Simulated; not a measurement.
# Cr2Tm2O8, r2SCAN: a self-consistent calculation at fixed positions

Program: an electronic-structure code (development build), plane waves with its own PAW datasets. The cell is a known structure type with other elements put in, then strained and with its atoms displaced. It was generated, and needn't be a real material.

## Input

Lengths are in Å, energies in eV and positions fractional. Keys for the starting density, mixing and convergence are left out.

```yaml
crystal:
  lattice:
    - [-3.579671, 3.499718, 3.151295]
    - [3.556974, -3.517553, 3.145745]
    - [3.654739, 3.592621, -3.17165]
  atoms:
    - { symbol: Cr, position: [0.625205, 0.37914, 0.259749] }
    - { symbol: Cr, position: [0.373303, 0.632284, 0.751027] }
    - { symbol: Tm, position: [0.875324, 0.127101, 0.748374] }
    - { symbol: Tm, position: [0.127849, 0.881071, 0.239551] }
    - { symbol: O, position: [0.64641, 0.20587, 0.432133] }
    - { symbol: O, position: [0.206128, 0.273838, 0.568667] }
    - { symbol: O, position: [0.280796, 0.208967, 0.071803] }
    - { symbol: O, position: [0.219797, 0.641486, 0.943575] }
    - { symbol: O, position: [0.36291, 0.799954, 0.569786] }
    - { symbol: O, position: [0.799735, 0.364358, 0.074297] }
    - { symbol: O, position: [0.720674, 0.788412, 0.923337] }
    - { symbol: O, position: [0.788436, 0.717427, 0.421579] }
kpoints:
  mp_grid: { grid: [4, 4, 4], shift: [0.5, 0.0, 0.5] }
magnetization:
  spin_polarized: false
scf:
  occupations: { method: fermi_dirac }
  lower_state_search: standard
hamiltonian:
  pseudopotentials: { kind: paw }
  xc: r2scan
basis:
  ecutwfc: 500
```

## Result

- Free energy: -37168.8259 eV per cell, -3097.4022 eV per atom (its zero depends on the PAW datasets)
- Energy extrapolated to zero smearing: -37168.4750 eV per cell
- Valence electrons: 122
- k-points at the start of the run: 32
- Spin: not polarised

Electrons near each atom are the smooth valence density's integral over a sphere (radii in Å: Cr 1.40, Tm 1.40, O 0.95). The spheres may overlap, only waves up to 11 Å⁻¹ are summed, and the values aren't ionic charges.

| Atom | Electrons |
|---|---|
| Cr 1 | 16.65 |
| Cr 2 | 16.37 |
| Tm 3 | 20.83 |
| Tm 4 | 20.84 |
| O 5 | 5.77 |
| O 6 | 5.70 |
| O 7 | 5.78 |
| O 8 | 5.75 |
| O 9 | 5.75 |
| O 10 | 5.68 |
| O 11 | 5.77 |
| O 12 | 5.79 |

Long-wave Fourier components of the smooth valence density, as its integral over the cell times exp(-iG·r), in electrons:

| h k l | d, Å | Re | Im |
|---|---|---|---|
| 0 0 1 | 5.110 | 0.53 | -0.60 |
| 1 -1 0 | 5.004 | -0.39 | 0.31 |
| 1 0 -1 | 4.760 | 8.92 | -1.89 |
| 0 1 0 | 4.726 | 8.31 | -0.15 |
| 0 1 -1 | 4.721 | -6.70 | 1.44 |
| 1 0 0 | 4.695 | 7.36 | -0.26 |
| 1 -1 -1 | 3.605 | 61.7 | 0.53 |
| 1 -1 1 | 3.546 | -61.0 | -1.29 |
| 1 1 -1 | 3.148 | 0.93 | 0.24 |
| 1 0 -2 | 2.892 | 3.79 | 1.87 |
| 0 1 1 | 2.871 | -0.54 | 2.14 |
| 0 1 -2 | 2.868 | -0.98 | 2.48 |
| 1 0 1 | 2.849 | 1.23 | -1.85 |
| 2 -1 -1 | 2.848 | -1.08 | -1.50 |

This state isn't known to be the ground state.
